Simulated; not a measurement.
# MoN, a composed functional: a self-consistent calculation at fixed positions

Program: an electronic-structure code (development build), plane waves with its own PAW datasets. The cell is a known structure type with other elements put in, then strained and with its atoms displaced. It was generated, and needn't be a real material.

## Input

Lengths are in Å, energies in eV and positions fractional. Keys for the starting density, mixing and convergence are left out.

```yaml
crystal:
  lattice:
    - [0.109807, 2.244682, 2.243515]
    - [2.31553, 0.041303, 2.312019]
    - [2.27814, 2.275795, 0.078694]
  atoms:
    - { symbol: Mo, position: [0.933121, 0.978305, 0.072684] }
    - { symbol: "N", position: [0.596985, 0.438685, 0.47873] }
kpoints:
  mp_grid: { grid: [7, 7, 7], shift: [0.5, 0.5, 0.5] }
magnetization:
  spin_polarized: false
scf:
  occupations: { method: fermi_dirac }
  lower_state_search: "off"
hamiltonian:
  pseudopotentials: { kind: paw }
  xc: { exchange: { pbe: 0.29, rpw86: 0.71 }, correlation: pbe }
basis:
  ecutwfc: 420
```

## Result

- Free energy: -5372.1175 eV per cell, -2686.0587 eV per atom (its zero depends on the PAW datasets)
- Energy extrapolated to zero smearing: -5372.0873 eV per cell
- Valence electrons: 19
- k-points at the start of the run: 172
- Spin: not polarised

Electrons near each atom are the smooth valence density's integral over a sphere (radii in Å: Mo 1.40, N 1.02). The spheres may overlap, only waves up to 11 Å⁻¹ are summed, and the values aren't ionic charges.

| Atom | Electrons |
|---|---|
| Mo 1 | 12.96 |
| N 2 | 5.05 |

Long-wave Fourier components of the smooth valence density, as the integral over the cell of the density times exp(-iG·r), in electrons:

| h k l | d, Å | Re | Im |
|---|---|---|---|
| 1 1 1 | 2.674 | 3.70 | 0.98 |
| 0 1 0 | 2.610 | 3.75 | -0.26 |
| 0 0 1 | 2.552 | 2.80 | -3.26 |
| 1 0 0 | 2.505 | 3.32 | 4.25 |
| 1 0 1 | 2.239 | 7.51 | -1.33 |
| 0 1 1 | 2.237 | 7.15 | -0.43 |
| 1 1 0 | 2.235 | 6.89 | 2.23 |
| 1 2 1 | 1.636 | 4.03 | 1.05 |
| 1 1 2 | 1.609 | 3.82 | -0.87 |
| 2 1 1 | 1.584 | 3.21 | 0.46 |
| 0 1 -1 | 1.579 | 3.32 | 1.72 |
| 1 -1 0 | 1.558 | 3.01 | -0.33 |
| 1 0 -1 | 1.532 | 2.31 | 1.01 |
| 1 2 2 | 1.387 | 0.94 | -0.62 |

This state isn't known to be the ground state.
